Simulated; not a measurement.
# Br2H2Sc2, HSE06: a self-consistent calculation at fixed positions

Program: an electronic-structure code (development build), plane waves with its own PAW datasets. The cell is a known structure type with other elements put in, at an estimated volume. It was generated, and needn't be a real material.

## Input

Lengths are in Å, energies in eV and positions fractional. Keys for the starting density, mixing and convergence are left out.

```yaml
crystal:
  lattice:
    - [3.544136, 0.0, 0.0]
    - [0.0, 3.947213, 0.0]
    - [0.0, 0.0, 8.684407]
  atoms:
    - { symbol: Br, position: [0.25, 0.25, 0.16758] }
    - { symbol: Br, position: [0.75, 0.75, 0.83242] }
    - { symbol: H, position: [0.75, 0.75, 0.4679] }
    - { symbol: H, position: [0.25, 0.25, 0.5321] }
    - { symbol: Sc, position: [0.75, 0.25, 0.39341] }
    - { symbol: Sc, position: [0.25, 0.75, 0.60659] }
kpoints:
  mp_grid: { grid: [3, 3, 1], shift: [0, 0, 0] }
magnetization:
  spin_polarized: false
scf:
  occupations: { method: fermi_dirac, width: 0.0136 }
hamiltonian:
  pseudopotentials: { kind: paw }
  xc: hse06
basis:
  ecutwfc: 420
```

## Result

The hybrid ran on the mesh above. Its free energy and density were then corrected to a 5×5×2 mesh, by adding the change that a PBE run showed between the two meshes.

- Free energy: -9879.5664 eV per cell, -1646.5944 eV per atom (its zero depends on the PAW datasets)
- Valence electrons: 38
- k-points at the start of the run: 4
- Spin: not polarised

Electrons near each atom are the smooth valence density's integral over a sphere (radii in Å: Br 1.40, H 0.66, Sc 1.40). The spheres may overlap, only waves up to 11 Å⁻¹ are summed, and the values aren't ionic charges.

| Atom | Electrons |
|---|---|
| Br 1 | 6.14 |
| Br 2 | 6.14 |
| H 3 | 0.70 |
| H 4 | 0.70 |
| Sc 5 | 9.51 |
| Sc 6 | 9.51 |

Long-wave Fourier components of the smooth valence density, as its integral over the cell times exp(-iG·r), in electrons:

| h k l | d, Å | Re | Im |
|---|---|---|---|
| 0 0 1 | 8.684 | -11.3 | 0.00 |
| 0 0 2 | 4.342 | 0.61 | 0.00 |
| 0 1 1 | 3.593 | -15.2 | 0.00 |
| 0 1 -1 | 3.593 | 15.2 | 0.00 |
| 1 0 1 | 3.281 | 2.57 | 0.00 |
| 1 0 -1 | 3.281 | -2.57 | 0.00 |
| 0 1 2 | 2.921 | 6.81 | 0.00 |
| 0 1 -2 | 2.921 | -6.81 | 0.00 |
| 0 0 3 | 2.895 | -1.49 | 0.00 |
| 1 0 2 | 2.746 | -15.7 | 0.00 |
| 1 0 -2 | 2.746 | 15.7 | 0.00 |
| 1 1 0 | 2.637 | 5.64 | 0.00 |
| 1 -1 0 | 2.637 | -5.64 | 0.00 |
| 1 1 1 | 2.523 | -9.03 | 0.00 |

This state isn't known to be the ground state.
